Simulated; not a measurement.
# K16F15O, r2SCAN: a self-consistent calculation at fixed positions

Program: an electronic-structure code (development build), plane waves with its own PAW datasets. The cell is a crystal's, with a point defect. It was generated, and needn't be a real material.

## Input

Lengths are in Å, energies in eV and positions fractional. Keys for the starting density, mixing and convergence are left out.

```yaml
crystal:
  lattice:
    - [-5.37994876, 5.37994876, 5.37994876]
    - [5.37994876, -5.37994876, 5.37994876]
    - [5.37994876, 5.37994876, -5.37994876]
  atoms:
    - { symbol: K, position: [0.990535832, 0.990535832, 0.0] }
    - { symbol: K, position: [0.990535832, 0.25, 0.740535832] }
    - { symbol: K, position: [0.0, 0.5, 0.5] }
    - { symbol: K, position: [0.0, 0.75, 0.25] }
    - { symbol: K, position: [0.25, 0.990535832, 0.740535832] }
    - { symbol: K, position: [0.25, 0.25, 0.5] }
    - { symbol: K, position: [0.25, 0.509464168, 0.259464168] }
    - { symbol: K, position: [0.25, 0.75, 0.0] }
    - { symbol: K, position: [0.5, 0.0, 0.5] }
    - { symbol: K, position: [0.509464168, 0.25, 0.259464168] }
    - { symbol: K, position: [0.509464168, 0.509464168, 0.0] }
    - { symbol: K, position: [0.5, 0.75, 0.75] }
    - { symbol: K, position: [0.75, 0.0, 0.25] }
    - { symbol: K, position: [0.75, 0.25, 0.0] }
    - { symbol: K, position: [0.75, 0.5, 0.75] }
    - { symbol: K, position: [0.75, 0.75, 0.5] }
    - { symbol: F, position: [0.5, 0.5, 0.5] }
    - { symbol: F, position: [0.5, 0.75, 0.25] }
    - { symbol: F, position: [0.5, 0.0, 0.0] }
    - { symbol: F, position: [0.5, 0.25, 0.75] }
    - { symbol: F, position: [0.75, 0.5, 0.25] }
    - { symbol: F, position: [0.75, 0.75, 0.0] }
    - { symbol: F, position: [0.75, 0.0, 0.75] }
    - { symbol: F, position: [0.75, 0.25, 0.5] }
    - { symbol: F, position: [0.0, 0.5, 0.0] }
    - { symbol: F, position: [0.0, 0.75, 0.75] }
    - { symbol: F, position: [0.0, 0.0, 0.5] }
    - { symbol: F, position: [0.0, 0.25, 0.25] }
    - { symbol: F, position: [0.25, 0.5, 0.75] }
    - { symbol: F, position: [0.25, 0.75, 0.5] }
    - { symbol: F, position: [0.25, 0.0, 0.25] }
    - { symbol: O, position: [0.25, 0.25, 0.0], spin: 1.0 }
kpoints:
  mp_grid: { grid: [3, 3, 3], shift: [0.5, 0.5, 0.5] }
magnetization:
  spin_polarized: true
scf:
  occupations: { method: fermi_dirac }
hamiltonian:
  pseudopotentials: { kind: paw }
  xc: r2scan
basis:
  ecutwfc: 500
```

## Result

- Free energy: -37437.8314 eV per cell, -1169.9322 eV per atom (its zero depends on the PAW datasets)
- Energy extrapolated to zero smearing: -37437.8312 eV per cell
- Valence electrons: 255
- k-points at the start of the run: 14 (the crystal's symmetry wasn't imposed)
- Spin: collinear

Electrons near each atom are the smooth valence density's integral over a sphere (radii in Å: K 1.40, F 0.96, O 0.95). The spheres may overlap, only waves up to 11 Å⁻¹ are summed, and the values aren't ionic charges. The spin moments are the program's own, from other spheres that don't overlap.

| Atom | Electrons | Spin moment, μB |
|---|---|---|
| K 1 | 7.86 | 0.01 |
| K 2 | 7.87 | 0.00 |
| K 3 | 7.86 | 0.00 |
| K 4 | 7.86 | 0.00 |
| K 5 | 7.87 | 0.00 |
| K 6 | 7.86 | 0.00 |
| K 7 | 7.87 | 0.00 |
| K 8 | 7.86 | 0.00 |
| K 9 | 7.86 | 0.00 |
| K 10 | 7.87 | 0.00 |
| K 11 | 7.86 | 0.01 |
| K 12 | 7.86 | 0.00 |
| K 13 | 7.86 | 0.00 |
| K 14 | 7.86 | 0.00 |
| K 15 | 7.86 | 0.00 |
| K 16 | 7.86 | 0.00 |
| F 17 | 6.71 | 0.00 |
| F 18 | 6.71 | 0.00 |
| F 19 | 6.71 | 0.00 |
| F 20 | 6.71 | 0.00 |
| F 21 | 6.71 | 0.00 |
| F 22 | 6.72 | 0.00 |
| F 23 | 6.71 | 0.00 |
| F 24 | 6.72 | 0.00 |
| F 25 | 6.71 | 0.00 |
| F 26 | 6.71 | 0.00 |
| F 27 | 6.71 | 0.00 |
| F 28 | 6.71 | 0.00 |
| F 29 | 6.71 | 0.00 |
| F 30 | 6.72 | 0.00 |
| F 31 | 6.71 | 0.00 |
| O 32 | 5.38 | 0.93 |

Long-wave Fourier components of the smooth valence density, as its integral over the cell times exp(-iG·r), in electrons:

| h k l | d, Å | Re | Im |
|---|---|---|---|
| 0 0 1 | 7.608 | -2.91 | 0.00 |
| 0 1 0 | 7.608 | 0.00 | 2.86 |
| 0 1 -1 | 7.608 | 0.00 | 2.86 |
| 1 0 0 | 7.608 | 0.00 | 2.86 |
| 1 0 -1 | 7.608 | 0.00 | 2.86 |
| 1 -1 0 | 7.608 | -2.91 | 0.00 |
| 1 1 -1 | 5.380 | 0.86 | 0.00 |
| 1 -1 1 | 5.380 | -1.04 | 0.00 |
| 1 -1 -1 | 5.380 | -1.04 | 0.00 |
| 0 1 1 | 4.393 | 0.00 | 2.59 |
| 0 1 -2 | 4.393 | 0.00 | 2.59 |
| 0 2 -1 | 4.393 | 2.50 | 0.00 |
| 1 0 1 | 4.393 | 0.00 | 2.59 |
| 1 0 -2 | 4.393 | 0.00 | 2.59 |

This state isn't known to be the ground state.
